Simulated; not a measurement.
# P2LiS8ZnIn, a composed functional: a self-consistent calculation at fixed positions

Program: an electronic-structure code (development build), plane waves with its own PAW datasets. The cell is a stack of two films. It was generated, and needn't be a real material.

## Input

Lengths are in Å, energies in eV and positions fractional. Keys for the starting density, mixing and convergence are left out.

```yaml
crystal:
  lattice:
    - [6.035839, -0.0172, 0.055573]
    - [2.695507, -4.756968, 0.026169]
    - [0.096326, -0.003092, 9.938854]
  atoms:
    - { symbol: P, position: [0.29052, 0.54381, 0.235079] }
    - { symbol: Li, position: [0.582157, 0.933018, 0.122476] }
    - { symbol: S, position: [0.245897, 0.338948, 0.122488] }
    - { symbol: S, position: [0.221746, 0.387269, 0.357499] }
    - { symbol: S, position: [0.587445, 0.575477, 0.268196] }
    - { symbol: S, position: [0.995261, 0.940492, 0.207097] }
    - { symbol: Zn, position: [0.877488, 0.249435, 0.367548] }
    - { symbol: S, position: [0.046881, 0.458108, 0.792042] }
    - { symbol: S, position: [0.691532, 0.133901, 0.926609] }
    - { symbol: S, position: [0.763462, 0.013105, 0.627844] }
    - { symbol: S, position: [0.530954, 0.70986, 0.746979] }
    - { symbol: In, position: [0.160128, 0.133482, 0.638879] }
    - { symbol: P, position: [0.796005, 0.747933, 0.74819] }
kpoints:
  mp_grid: { grid: [4, 4, 2], shift: [0.0, 0.5, 0.0] }
magnetization:
  spin_polarized: false
scf:
  occupations: { method: fermi_dirac }
  lower_state_search: "off"
hamiltonian:
  pseudopotentials: { kind: paw }
  xc: { exchange: r2scan, correlation: pbe }
basis:
  ecutwfc: 500
```

## Result

- Free energy: -17897.3886 eV per cell, -1376.7222 eV per atom (its zero depends on the PAW datasets)
- Energy extrapolated to zero smearing: -17897.2973 eV per cell
- Valence electrons: 86
- k-points at the start of the run: 16
- Spin: not polarised

Electrons near each atom are the smooth valence density's integral over a sphere (radii in Å: P 1.39, Li 1.40, S 1.32, Zn 1.40, In 1.40). The spheres may overlap, only waves up to 11 Å⁻¹ are summed, and the values aren't ionic charges.

| Atom | Electrons |
|---|---|
| P 1 | 7.47 |
| Li 2 | 3.00 |
| S 3 | 5.98 |
| S 4 | 6.13 |
| S 5 | 5.89 |
| S 6 | 5.63 |
| Zn 7 | 11.62 |
| S 8 | 6.28 |
| S 9 | 5.12 |
| S 10 | 5.78 |
| S 11 | 5.95 |
| In 12 | 11.59 |
| P 13 | 7.32 |

Long-wave Fourier components of the smooth valence density, as its integral over the cell times exp(-iG·r), in electrons:

| h k l | d, Å | Re | Im |
|---|---|---|---|
| 0 0 1 | 9.938 | -9.28 | -2.75 |
| 1 0 0 | 5.242 | 11.3 | 1.57 |
| 0 0 2 | 4.969 | -23.9 | -3.04 |
| 1 1 0 | 4.943 | -1.68 | -5.90 |
| 0 1 0 | 4.749 | 2.43 | -16.0 |
| 1 0 1 | 4.668 | -11.4 | 0.83 |
| 1 0 -1 | 4.606 | -6.96 | 1.13 |
| 1 1 1 | 4.454 | 0.94 | -0.66 |
| 1 1 -1 | 4.398 | -8.68 | 25.6 |
| 0 1 1 | 4.286 | -8.28 | 17.5 |
| 0 1 -1 | 4.284 | 3.22 | -1.00 |
| 1 0 2 | 3.636 | -13.9 | 3.76 |
| 1 0 -2 | 3.578 | 9.99 | -0.89 |
| 1 1 2 | 3.532 | 1.28 | 14.2 |

This state isn't known to be the ground state.
